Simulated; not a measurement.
# Cl6CsBr, PBE with spin-orbit coupling: a self-consistent calculation at fixed positions

Program: an electronic-structure code (development build), plane waves with its own PAW datasets. The cell is a known structure type with other elements put in, then strained and with its atoms displaced. It was generated, and needn't be a real material.

## Input

Lengths are in Å, energies in eV and positions fractional. Keys for the starting density, mixing and convergence are left out.

```yaml
crystal:
  lattice:
    - [6.137887, -0.023833, -0.002191]
    - [-0.71861, 6.174405, 0.021636]
    - [-0.694066, -0.764066, 6.068454]
  atoms:
    - { symbol: Cl, position: [0.080216, 0.808778, 0.711459] }
    - { symbol: Cl, position: [0.706668, 0.081418, 0.815774] }
    - { symbol: Cl, position: [0.804196, 0.7127, 0.082233] }
    - { symbol: Cl, position: [0.921764, 0.18641, 0.299232] }
    - { symbol: Cl, position: [0.289622, 0.922438, 0.181867] }
    - { symbol: Cl, position: [0.19846, 0.293687, 0.922889] }
    - { symbol: Cs, position: [0.506072, 0.507526, 0.498704] }
    - { symbol: Br, position: [0.999707, 0.000921, 0.006336] }
kpoints:
  mp_grid: { grid: [3, 3, 3], shift: [0.5, 0.0, 0.0] }
magnetization:
  noncollinear: true
  spin_orbit: true
scf:
  occupations: { method: fermi_dirac }
hamiltonian:
  pseudopotentials: { kind: paw_fr }
  xc: pbe
basis:
  ecutwfc: 420
```

## Result

- Free energy: -14936.1599 eV per cell, -1867.0200 eV per atom (its zero depends on the PAW datasets)
- Energy extrapolated to zero smearing: -14936.1599 eV per cell
- Valence electrons: 58
- k-points at the start of the run: 14
- Spin: spinor wavefunctions, with every site's spin moment under 0.01 μB

Electrons near each atom are the smooth valence density's integral over a sphere (radii in Å: Cl 1.28, Cs 1.40, Br 1.40). The spheres may overlap, only waves up to 11 Å⁻¹ are summed, and the values aren't ionic charges.

| Atom | Electrons |
|---|---|
| Cl 1 | 6.28 |
| Cl 2 | 6.30 |
| Cl 3 | 6.30 |
| Cl 4 | 6.29 |
| Cl 5 | 6.34 |
| Cl 6 | 6.27 |
| Cs 7 | 6.67 |
| Br 8 | 7.06 |

Long-wave Fourier components of the smooth valence density, as its integral over the cell times exp(-iG·r), in electrons:

| h k l | d, Å | Re | Im |
|---|---|---|---|
| 0 1 0 | 6.126 | 10.7 | 0.27 |
| 0 0 1 | 6.071 | 10.8 | -0.23 |
| 1 0 0 | 6.045 | 10.0 | 0.12 |
| 1 -1 0 | 4.621 | 10.0 | 0.04 |
| 0 1 -1 | 4.602 | 9.92 | 0.24 |
| 1 0 -1 | 4.585 | 8.70 | -0.26 |
| 0 1 1 | 4.071 | 8.91 | -0.31 |
| 1 1 0 | 4.042 | 8.52 | -0.05 |
| 1 0 1 | 4.035 | 8.15 | -0.72 |
| 1 -1 -1 | 3.686 | 3.01 | 0.39 |
| 1 -1 1 | 3.668 | 3.49 | -0.93 |
| 1 1 -1 | 3.655 | 3.21 | 0.70 |
| 1 1 1 | 3.134 | -18.6 | 0.52 |
| 0 2 0 | 3.063 | -1.90 | -0.32 |

This state isn't known to be the ground state.
